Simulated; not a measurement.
# SrTiO3, PBE0: a self-consistent calculation at fixed positions

Program: an electronic-structure code (development build), plane waves with its own PAW datasets. The cell is a known structure type with other elements put in, then strained and with its atoms displaced. It was generated, and needn't be a real material.

## Input

Lengths are in Å, energies in eV and positions fractional. Keys for the starting density, mixing and convergence are left out.

```yaml
crystal:
  lattice:
    - [3.865397, -0.140164, 0.046384]
    - [-0.140164, 3.788514, 0.042781]
    - [0.046582, 0.042964, 3.814207]
  atoms:
    - { symbol: Sr, position: [0.006539, 0.023605, 0.985945] }
    - { symbol: Ti, position: [0.487281, 0.499875, 0.494169] }
    - { symbol: O, position: [0.495202, 0.492434, 0.009934] }
    - { symbol: O, position: [0.490269, 0.009327, 0.512647] }
    - { symbol: O, position: [0.99926, 0.490127, 0.503004] }
kpoints:
  mp_grid: { grid: [3, 3, 3], shift: [0, 0, 0] }
magnetization:
  spin_polarized: false
scf:
  occupations: { method: fermi_dirac, width: 0.0187 }
hamiltonian:
  pseudopotentials: { kind: paw }
  xc: pbe0
basis:
  ecutwfc: 420
```

## Result

The hybrid ran on the mesh above. Its free energy and density were then corrected to a 5×5×5 mesh, by adding the change that a PBE run showed between the two meshes.

- Free energy: -7756.1633 eV per cell, -1551.2327 eV per atom (its zero depends on the PAW datasets)
- Valence electrons: 40
- k-points at the start of the run: 14
- Spin: not polarised

Electrons near each atom are the smooth valence density's integral over a sphere (radii in Å: Sr 1.40, Ti 1.40, O 0.95). The spheres may overlap, only waves up to 11 Å⁻¹ are summed, and the values aren't ionic charges.

| Atom | Electrons |
|---|---|
| Sr 1 | 8.12 |
| Ti 2 | 12.47 |
| O 3 | 5.84 |
| O 4 | 5.85 |
| O 5 | 5.83 |

Long-wave Fourier components of the smooth valence density, as its integral over the cell times exp(-iG·r), in electrons:

| h k l | d, Å | Re | Im |
|---|---|---|---|
| 1 0 0 | 3.857 | -7.53 | -1.38 |
| 0 0 1 | 3.813 | -7.56 | 0.40 |
| 0 1 0 | 3.780 | -7.59 | -1.76 |
| 1 -1 0 | 2.805 | 6.60 | 0.65 |
| 1 0 1 | 2.747 | 6.41 | 1.11 |
| 0 1 1 | 2.717 | 6.40 | 0.86 |
| 1 0 -1 | 2.678 | 6.20 | -0.13 |
| 0 1 -1 | 2.653 | 6.08 | -1.37 |
| 1 1 0 | 2.606 | 5.96 | -0.17 |
| 1 -1 1 | 2.260 | 8.28 | -0.47 |
| 1 -1 -1 | 2.258 | 8.24 | 0.57 |
| 1 1 1 | 2.186 | 7.90 | -0.97 |
| 1 1 -1 | 2.118 | 7.32 | 0.08 |
| 2 0 0 | 1.928 | 15.2 | 1.10 |

This state isn't known to be the ground state.
